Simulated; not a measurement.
# Pb2Tl4Hf2S8, PBEsol: a self-consistent calculation at fixed positions

Program: an electronic-structure code (development build), plane waves with its own PAW datasets. The cell is a known structure type with other elements put in, at an estimated volume. It was generated, and needn't be a real material.

## Input

Lengths are in Å, energies in eV and positions fractional. Keys for the starting density, mixing and convergence are left out.

```yaml
crystal:
  lattice:
    - [0.0, 8.124329, 0.0]
    - [7.646766, -4.062165, 0.0]
    - [2.190462, 0.0, -6.3182]
  atoms:
    - { symbol: Pb, position: [0.62245, 0.0, 0.75] }
    - { symbol: Pb, position: [0.37755, 0.0, 0.25] }
    - { symbol: Tl, position: [0.62211, 0.4962, 0.77141] }
    - { symbol: Tl, position: [0.12591, 0.5038, 0.72859] }
    - { symbol: Tl, position: [0.37789, 0.5038, 0.22859] }
    - { symbol: Tl, position: [0.87409, 0.4962, 0.27141] }
    - { symbol: Hf, position: [0.12311, 0.0, 0.75] }
    - { symbol: Hf, position: [0.87689, 0.0, 0.25] }
    - { symbol: S, position: [0.20173, 0.19744, 0.99644] }
    - { symbol: S, position: [0.00429, 0.80256, 0.50356] }
    - { symbol: S, position: [0.79827, 0.80256, 0.00356] }
    - { symbol: S, position: [0.99571, 0.19744, 0.49644] }
    - { symbol: S, position: [0.45103, 0.21746, 0.5331] }
    - { symbol: S, position: [0.23357, 0.78254, 0.9669] }
    - { symbol: S, position: [0.54897, 0.78254, 0.4669] }
    - { symbol: S, position: [0.76643, 0.21746, 0.0331] }
kpoints:
  mp_grid: { grid: [3, 3, 3], shift: [0.0, 0.0, 0.5] }
magnetization:
  spin_polarized: false
scf:
  occupations: { method: fermi_dirac }
  lower_state_search: "off"
hamiltonian:
  pseudopotentials: { kind: paw }
  xc: pbesol
basis:
  ecutwfc: 420
```

## Result

- Free energy: -106982.0349 eV per cell, -6686.3772 eV per atom (its zero depends on the PAW datasets)
- Energy extrapolated to zero smearing: -106982.0345 eV per cell
- Valence electrons: 180
- k-points at the start of the run: 10
- Spin: not polarised

Electrons near each atom are the smooth valence density's integral over a sphere (radii in Å: Pb 1.40, Tl 1.40, Hf 1.40, S 1.32). The spheres may overlap, only waves up to 11 Å⁻¹ are summed, and the values aren't ionic charges.

| Atom | Electrons |
|---|---|
| Pb 1 | 11.89 |
| Pb 2 | 11.89 |
| Tl 3 | 11.17 |
| Tl 4 | 11.17 |
| Tl 5 | 11.17 |
| Tl 6 | 11.17 |
| Hf 7 | 23.91 |
| Hf 8 | 23.91 |
| S 9 | 5.35 |
| S 10 | 5.35 |
| S 11 | 5.35 |
| S 12 | 5.35 |
| S 13 | 5.29 |
| S 14 | 5.29 |
| S 15 | 5.29 |
| S 16 | 5.29 |

Long-wave Fourier components of the smooth valence density, as its integral over the cell times exp(-iG·r), in electrons:

| h k l | d, Å | Re | Im |
|---|---|---|---|
| 0 1 0 | 7.225 | 37.6 | 0.00 |
| 1 0 0 | 7.082 | 20.8 | 0.00 |
| 1 -1 0 | 7.082 | 20.8 | 0.00 |
| 1 0 1 | 5.143 | 17.9 | 0.00 |
| 1 -1 -1 | 5.143 | -17.9 | 0.00 |
| 1 -1 1 | 4.378 | 18.8 | 0.00 |
| 1 0 -1 | 4.378 | -18.8 | 0.00 |
| 1 1 0 | 4.143 | 16.7 | 0.00 |
| 1 -2 0 | 4.143 | 16.7 | 0.00 |
| 2 -1 0 | 4.062 | -0.90 | 0.00 |
| 1 1 1 | 4.023 | 18.6 | 0.00 |
| 1 -2 -1 | 4.023 | -18.6 | 0.00 |
| 0 2 0 | 3.612 | 65.2 | 0.00 |
| 2 0 0 | 3.541 | 1.93 | 0.00 |

This state isn't known to be the ground state.
